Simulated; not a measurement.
# Hg2P2O8, r2SCAN: a self-consistent calculation at fixed positions

Program: an electronic-structure code (development build), plane waves with its own PAW datasets. The cell is a known structure type with other elements put in, at an estimated volume. It was generated, and needn't be a real material.

## Input

Lengths are in Å, energies in eV and positions fractional. Keys for the starting density, mixing and convergence are left out.

```yaml
crystal:
  lattice:
    - [-3.392032, 3.392032, 2.97867]
    - [3.392032, -3.392032, 2.97867]
    - [3.392032, 3.392032, -2.97867]
  atoms:
    - { symbol: Hg, position: [0.875, 0.125, 0.75] }
    - { symbol: Hg, position: [0.125, 0.875, 0.25] }
    - { symbol: P, position: [0.625, 0.375, 0.25] }
    - { symbol: P, position: [0.375, 0.625, 0.75] }
    - { symbol: O, position: [0.6427, 0.2167, 0.426] }
    - { symbol: O, position: [0.2167, 0.2907, 0.574] }
    - { symbol: O, position: [0.2907, 0.2167, 0.074] }
    - { symbol: O, position: [0.2167, 0.6427, 0.926] }
    - { symbol: O, position: [0.3573, 0.7833, 0.574] }
    - { symbol: O, position: [0.7833, 0.3573, 0.074] }
    - { symbol: O, position: [0.7093, 0.7833, 0.926] }
    - { symbol: O, position: [0.7833, 0.7093, 0.426] }
kpoints:
  mp_grid: { grid: [4, 4, 4], shift: [0.5, 0.5, 0.5] }
magnetization:
  spin_polarized: false
scf:
  occupations: { method: fermi_dirac }
  lower_state_search: "off"
hamiltonian:
  pseudopotentials: { kind: paw }
  xc: r2scan
basis:
  ecutwfc: 500
```

## Result

- Free energy: -33717.0225 eV per cell, -2809.7519 eV per atom (its zero depends on the PAW datasets)
- Energy extrapolated to zero smearing: -33716.8929 eV per cell
- Valence electrons: 98
- k-points at the start of the run: 11
- Spin: not polarised

Electrons near each atom are the smooth valence density's integral over a sphere (radii in Å: Hg 1.40, P 1.39, O 0.95). The spheres may overlap, only waves up to 11 Å⁻¹ are summed, and the values aren't ionic charges.

| Atom | Electrons |
|---|---|
| Hg 1 | 18.47 |
| Hg 2 | 18.47 |
| P 3 | 10.14 |
| P 4 | 10.14 |
| O 5 | 5.90 |
| O 6 | 5.90 |
| O 7 | 5.90 |
| O 8 | 5.90 |
| O 9 | 5.90 |
| O 10 | 5.90 |
| O 11 | 5.90 |
| O 12 | 5.90 |

Long-wave Fourier components of the smooth valence density, as its integral over the cell times exp(-iG·r), in electrons:

| h k l | d, Å | Re | Im |
|---|---|---|---|
| 0 1 0 | 4.476 | 13.4 | 0.00 |
| 0 1 -1 | 4.476 | -13.4 | 0.00 |
| 1 0 0 | 4.476 | 13.4 | 0.00 |
| 1 0 -1 | 4.476 | 13.4 | 0.00 |
| 1 -1 1 | 3.392 | -38.6 | 0.00 |
| 1 -1 -1 | 3.392 | 38.6 | 0.00 |
| 0 1 1 | 2.704 | 5.01 | 0.00 |
| 0 1 -2 | 2.704 | -5.01 | 0.00 |
| 1 0 1 | 2.704 | -5.01 | 0.00 |
| 1 0 -2 | 2.704 | -5.01 | 0.00 |
| 1 -2 0 | 2.704 | -5.01 | 0.00 |
| 1 -2 1 | 2.704 | -5.01 | 0.00 |
| 2 -1 0 | 2.704 | -5.01 | 0.00 |
| 2 -1 -1 | 2.704 | 5.01 | 0.00 |

This state isn't known to be the ground state.
